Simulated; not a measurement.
# WB2, PBE: a self-consistent calculation at fixed positions

Program: an electronic-structure code (development build), plane waves with its own PAW datasets. The cell is a known structure type with other elements put in, at an estimated volume. It was generated, and needn't be a real material.

## Input

Lengths are in Å, energies in eV and positions fractional. Keys for the starting density, mixing and convergence are left out.

```yaml
crystal:
  lattice:
    - [0.0, 2.692105, 0.0]
    - [2.692105, 0.0, 0.0]
    - [1.346052, 1.346052, -3.302271]
  atoms:
    - { symbol: W, position: [0.0, 0.0, 0.0] }
    - { symbol: B, position: [0.333, 0.333, 0.334] }
    - { symbol: B, position: [0.667, 0.667, 0.666] }
kpoints:
  mp_grid: { grid: [7, 7, 5], shift: [0.5, 0.5, 0.5] }
magnetization:
  spin_polarized: false
scf:
  occupations: { method: cold, width: 0.0439 }
  lower_state_search: "off"
hamiltonian:
  pseudopotentials: { kind: paw }
  xc: pbe
basis:
  ecutwfc: 420
```

## Result

- Free energy: -10693.6213 eV per cell, -3564.5404 eV per atom (its zero depends on the PAW datasets)
- Energy extrapolated to zero smearing: -10693.6214 eV per cell
- Valence electrons: 20
- k-points at the start of the run: 72
- Spin: not polarised

Electrons near each atom are the smooth valence density's integral over a sphere (radii in Å: W 1.40, B 1.15). The spheres may overlap, only waves up to 11 Å⁻¹ are summed, and the values aren't ionic charges.

| Atom | Electrons |
|---|---|
| W 1 | 13.79 |
| B 2 | 3.39 |
| B 3 | 3.39 |

Long-wave Fourier components of the smooth valence density, as its integral over the cell times exp(-iG·r), in electrons:

| h k l | d, Å | Re | Im |
|---|---|---|---|
| 0 0 1 | 3.302 | 6.64 | 0.00 |
| 0 1 0 | 2.493 | 4.84 | 0.00 |
| 0 1 1 | 2.493 | 4.83 | 0.00 |
| 1 0 0 | 2.493 | 4.84 | 0.00 |
| 1 0 1 | 2.493 | 4.83 | 0.00 |
| 1 1 1 | 1.904 | 4.33 | 0.00 |
| 1 -1 0 | 1.904 | 4.35 | 0.00 |
| 0 1 2 | 1.704 | 3.07 | 0.00 |
| 0 1 -1 | 1.704 | 3.09 | 0.00 |
| 1 0 2 | 1.704 | 3.07 | 0.00 |
| 1 0 -1 | 1.704 | 3.09 | 0.00 |
| 0 0 2 | 1.651 | 2.23 | 0.00 |
| 1 1 0 | 1.649 | 2.26 | 0.00 |
| 1 1 2 | 1.649 | 2.27 | 0.00 |

This state isn't known to be the ground state.
